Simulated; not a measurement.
# YRu2Si2, a composed functional: a self-consistent calculation at fixed positions

Program: an electronic-structure code (development build), plane waves with its own PAW datasets. The cell is disordered. It was generated, and needn't be a real material.

## Input

Lengths are in Å, energies in eV and positions fractional. Keys for the starting density, mixing and convergence are left out.

```yaml
crystal:
  lattice:
    - [4.309639, 0.401811, -0.289609]
    - [0.496541, 5.342989, -0.532073]
    - [-0.487931, 0.139859, 4.063369]
  atoms:
    - { symbol: "Y", position: [0.305783, 0.750417, 0.333545] }
    - { symbol: Ru, position: [0.289613, 0.152375, 0.869852] }
    - { symbol: Ru, position: [0.72048, 0.456577, 0.884299] }
    - { symbol: Si, position: [0.833094, 0.879944, 0.795368] }
    - { symbol: Si, position: [0.734743, 0.130238, 0.351183] }
kpoints:
  mp_grid: { grid: [4, 4, 5], shift: [0.5, 0.5, 0.5] }
magnetization:
  spin_polarized: false
scf:
  occupations: { method: methfessel_paxton, width: 0.0372 }
  lower_state_search: "off"
hamiltonian:
  pseudopotentials: { kind: paw }
  xc: { exchange: { b88: 0.33, rpw86: 0.67 }, correlation: lyp }
basis:
  ecutwfc: 420
```

## Result

- Free energy: -16989.0627 eV per cell, -3397.8125 eV per atom (its zero depends on the PAW datasets)
- Energy extrapolated to zero smearing: -16989.0623 eV per cell
- Valence electrons: 51
- k-points at the start of the run: 40
- Spin: not polarised

Electrons near each atom are the smooth valence density's integral over a sphere (radii in Å: Y 1.40, Ru 1.40, Si 1.40). The spheres may overlap, only waves up to 11 Å⁻¹ are summed, and the values aren't ionic charges.

| Atom | Electrons |
|---|---|
| Y 1 | 9.02 |
| Ru 2 | 15.16 |
| Ru 3 | 15.13 |
| Si 4 | 3.75 |
| Si 5 | 3.55 |

Long-wave Fourier components of the smooth valence density, as its integral over the cell times exp(-iG·r), in electrons:

| h k l | d, Å | Re | Im |
|---|---|---|---|
| 0 1 0 | 5.290 | -1.39 | -6.41 |
| 1 0 0 | 4.197 | -6.93 | -2.67 |
| 0 0 1 | 4.023 | 13.0 | 11.0 |
| 1 1 0 | 3.619 | 1.13 | -13.4 |
| 0 1 -1 | 3.269 | -15.0 | -7.80 |
| 1 0 -1 | 3.189 | 2.22 | 3.56 |
| 0 1 1 | 3.139 | 7.44 | -11.7 |
| 1 -1 0 | 3.033 | 0.71 | -14.5 |
| 1 1 -1 | 2.963 | -12.2 | 0.71 |
| 1 0 1 | 2.684 | -4.98 | 1.56 |
| 0 2 0 | 2.645 | 0.06 | -3.41 |
| 1 -1 -1 | 2.546 | -5.80 | -19.1 |
| 1 1 1 | 2.482 | 0.73 | -13.4 |
| 1 2 0 | 2.444 | -10.1 | 14.2 |

This state isn't known to be the ground state.
